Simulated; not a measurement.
# Zn2Hg2Ba2, r2SCAN0: a self-consistent calculation at fixed positions

Program: an electronic-structure code (development build), plane waves with its own PAW datasets. The cell is a known structure type with other elements put in, at an estimated volume. It was generated, and needn't be a real material.

## Input

Lengths are in Å, energies in eV and positions fractional. Keys for the starting density, mixing and convergence are left out.

```yaml
crystal:
  lattice:
    - [4.725865, 0.0, 0.0]
    - [-2.362932, 4.092721, 0.0]
    - [0.0, 0.0, 9.569851]
  atoms:
    - { symbol: Zn, position: [0.3333, 0.6667, 0.75] }
    - { symbol: Zn, position: [0.6666, 0.3333, 0.25] }
    - { symbol: Hg, position: [0.3333, 0.6667, 0.25] }
    - { symbol: Hg, position: [0.6666, 0.3333, 0.75] }
    - { symbol: Ba, position: [0.0, 0.0, 0.0] }
    - { symbol: Ba, position: [0.0, 0.0, 0.5] }
kpoints:
  mp_grid: { grid: [3, 3, 1], shift: [0, 0, 0] }
magnetization:
  spin_polarized: false
scf:
  occupations: { method: methfessel_paxton, width: 0.0504 }
hamiltonian:
  pseudopotentials: { kind: paw }
  xc: r2scan0
basis:
  ecutwfc: 500
```

## Result

The hybrid ran on the mesh above. Its free energy and density were then corrected to a 5×5×2 mesh, by adding the change that an r2SCAN run showed between the two meshes.

- Free energy: -46230.1733 eV per cell, -7705.0289 eV per atom (its zero depends on the PAW datasets)
- Valence electrons: 84
- k-points at the start of the run: 4
- Spin: not polarised

Electrons near each atom are the smooth valence density's integral over a sphere (radii in Å: Zn 1.40, Hg 1.40, Ba 1.40). The spheres may overlap, only waves up to 11 Å⁻¹ are summed, and the values aren't ionic charges.

| Atom | Electrons |
|---|---|
| Zn 1 | 11.16 |
| Zn 2 | 11.16 |
| Hg 3 | 18.70 |
| Hg 4 | 18.70 |
| Ba 5 | 7.35 |
| Ba 6 | 7.35 |

Long-wave Fourier components of the smooth valence density, as its integral over the cell times exp(-iG·r), in electrons:

| h k l | d, Å | Re | Im |
|---|---|---|---|
| 0 0 2 | 4.785 | -41.4 | 0.00 |
| 0 1 0 | 4.093 | -14.5 | 0.00 |
| 1 0 0 | 4.093 | -14.5 | -0.01 |
| 1 -1 0 | 4.093 | -14.5 | -0.01 |
| 0 1 1 | 3.763 | 9.08 | 0.00 |
| 0 1 -1 | 3.763 | -9.08 | 0.00 |
| 1 0 1 | 3.763 | -9.09 | 0.00 |
| 1 0 -1 | 3.763 | 9.09 | 0.00 |
| 1 -1 1 | 3.763 | 9.09 | 0.00 |
| 1 -1 -1 | 3.763 | -9.09 | 0.00 |
| 0 1 2 | 3.110 | 28.7 | 0.00 |
| 0 1 -2 | 3.110 | 28.7 | 0.00 |
| 1 0 2 | 3.110 | 28.7 | 0.01 |
| 1 0 -2 | 3.110 | 28.7 | 0.01 |

This state isn't known to be the ground state.
